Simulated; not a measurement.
# O2S2La2Cu2, PBE: a self-consistent calculation at fixed positions

Program: an electronic-structure code (development build), plane waves with its own PAW datasets. The cell matches entry 1532334 of the Crystallography Open Database, at 1.011 times its volume per atom.

## Input

Lengths are in Å, energies in eV and positions fractional. Keys for the starting density, mixing and convergence are left out.

```yaml
crystal:
  lattice:
    - [4.011228, 0.0, 0.0]
    - [0.0, 4.011228, 0.0]
    - [0.0, 0.0, 8.549354]
  atoms:
    - { symbol: O, position: [0.25, 0.75, 0.0] }
    - { symbol: O, position: [0.75, 0.25, 0.0] }
    - { symbol: S, position: [0.25, 0.25, 0.661] }
    - { symbol: S, position: [0.75, 0.75, 0.339] }
    - { symbol: La, position: [0.25, 0.25, 0.1478] }
    - { symbol: La, position: [0.75, 0.75, 0.8522] }
    - { symbol: Cu, position: [0.25, 0.75, 0.5] }
    - { symbol: Cu, position: [0.75, 0.25, 0.5] }
kpoints:
  mp_grid: { grid: [5, 5, 2], shift: [0.5, 0.5, 0.5] }
magnetization:
  spin_polarized: false
scf:
  occupations: { method: fermi_dirac }
  lower_state_search: "off"
hamiltonian:
  pseudopotentials: { kind: paw }
  xc: pbe
basis:
  ecutwfc: 420
```

## Result

- Free energy: -28700.9347 eV per cell, -3587.6168 eV per atom (its zero depends on the PAW datasets)
- Energy extrapolated to zero smearing: -28700.9347 eV per cell
- Valence electrons: 84
- k-points at the start of the run: 6
- Spin: not polarised

Electrons near each atom are the smooth valence density's integral over a sphere (radii in Å: O 0.95, S 1.32, La 1.40, Cu 1.40). The spheres may overlap, only waves up to 11 Å⁻¹ are summed, and the values aren't ionic charges.

| Atom | Electrons |
|---|---|
| O 1 | 5.72 |
| O 2 | 5.72 |
| S 3 | 5.42 |
| S 4 | 5.42 |
| La 5 | 8.31 |
| La 6 | 8.31 |
| Cu 7 | 18.51 |
| Cu 8 | 18.51 |

Long-wave Fourier components of the smooth valence density, as its integral over the cell times exp(-iG·r), in electrons:

| h k l | d, Å | Re | Im |
|---|---|---|---|
| 0 0 1 | 8.549 | -19.3 | 0.00 |
| 0 0 2 | 4.275 | 36.5 | 0.00 |
| 0 1 1 | 3.631 | -2.62 | 0.00 |
| 0 1 -1 | 3.631 | 2.62 | 0.00 |
| 1 0 1 | 3.631 | -2.62 | 0.00 |
| 1 0 -1 | 3.631 | 2.62 | 0.00 |
| 0 1 2 | 2.925 | -12.0 | 0.00 |
| 0 1 -2 | 2.925 | 12.0 | 0.00 |
| 1 0 2 | 2.925 | -12.0 | 0.00 |
| 1 0 -2 | 2.925 | 12.0 | 0.00 |
| 0 0 3 | 2.850 | -21.8 | 0.00 |
| 1 1 0 | 2.836 | 25.1 | 0.00 |
| 1 -1 0 | 2.836 | -25.1 | 0.00 |
| 1 1 1 | 2.692 | -20.9 | 0.00 |

This state isn't known to be the ground state.
